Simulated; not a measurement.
# F6Rb2KCr, a composed functional: a self-consistent calculation at fixed positions

Program: an electronic-structure code (development build), plane waves with its own PAW datasets. The cell matches entry 1532268 of the Crystallography Open Database, at 1.025 times its volume per atom.

## Input

Lengths are in Å, energies in eV and positions fractional. Keys for the starting density, mixing and convergence are left out.

```yaml
crystal:
  lattice:
    - [0.0, 4.444968, 4.444968]
    - [4.444968, 0.0, 4.444968]
    - [4.444968, 4.444968, 0.0]
  atoms:
    - { symbol: F, position: [0.78, 0.22, 0.22] }
    - { symbol: F, position: [0.22, 0.78, 0.22] }
    - { symbol: F, position: [0.22, 0.78, 0.78] }
    - { symbol: F, position: [0.78, 0.22, 0.78] }
    - { symbol: F, position: [0.22, 0.22, 0.78] }
    - { symbol: F, position: [0.78, 0.78, 0.22] }
    - { symbol: Rb, position: [0.25, 0.25, 0.25] }
    - { symbol: Rb, position: [0.75, 0.75, 0.75] }
    - { symbol: K, position: [0.5, 0.5, 0.5] }
    - { symbol: Cr, position: [0.0, 0.0, 0.0] }
kpoints:
  mp_grid: { grid: [2, 2, 2], shift: [0, 0, 0] }
magnetization:
  spin_polarized: false
scf:
  occupations: { method: fermi_dirac, width: 0.1327 }
hamiltonian:
  pseudopotentials: { kind: paw }
  xc: { preset: r2scan0, exx: 0.323 }
total_charge: -1
basis:
  ecutwfc: 500
```

## Result

The hybrid ran on the mesh above. Its free energy and density were then corrected to a 4×4×4 mesh, by adding the change that an r2SCAN run showed between the two meshes.

- Free energy: -16334.8317 eV per cell, -1633.4832 eV per atom (its zero depends on the PAW datasets)
- Valence electrons: 84
- k-points at the start of the run: 3
- Spin: not polarised

Electrons near each atom are the smooth valence density's integral over a sphere (radii in Å: F 0.96, Rb 1.40, K 1.40, Cr 1.40). The spheres may overlap, only waves up to 11 Å⁻¹ are summed, and the values aren't ionic charges.

| Atom | Electrons |
|---|---|
| F 1 | 6.79 |
| F 2 | 6.79 |
| F 3 | 6.79 |
| F 4 | 6.79 |
| F 5 | 6.79 |
| F 6 | 6.79 |
| Rb 7 | 7.45 |
| Rb 8 | 7.45 |
| K 9 | 7.96 |
| Cr 10 | 14.21 |

Long-wave Fourier components of the smooth valence density, as its integral over the cell times exp(-iG·r), in electrons:

| h k l | d, Å | Re | Im |
|---|---|---|---|
| 0 0 1 | 5.133 | 12.2 | 0.00 |
| 0 1 0 | 5.133 | 12.2 | 0.00 |
| 1 0 0 | 5.133 | 12.2 | 0.00 |
| 1 1 1 | 5.133 | 12.2 | 0.00 |
| 0 1 1 | 4.445 | 19.8 | 0.00 |
| 1 0 1 | 4.445 | 19.8 | 0.00 |
| 1 1 0 | 4.445 | 19.8 | 0.00 |
| 0 1 -1 | 3.143 | 13.9 | 0.00 |
| 1 0 -1 | 3.143 | 13.9 | 0.00 |
| 1 1 2 | 3.143 | 13.9 | 0.00 |
| 1 2 1 | 3.143 | 13.9 | 0.00 |
| 1 -1 0 | 3.143 | 13.9 | 0.00 |
| 2 1 1 | 3.143 | 13.9 | 0.00 |
| 0 1 2 | 2.680 | 2.48 | 0.00 |

This state isn't known to be the ground state.
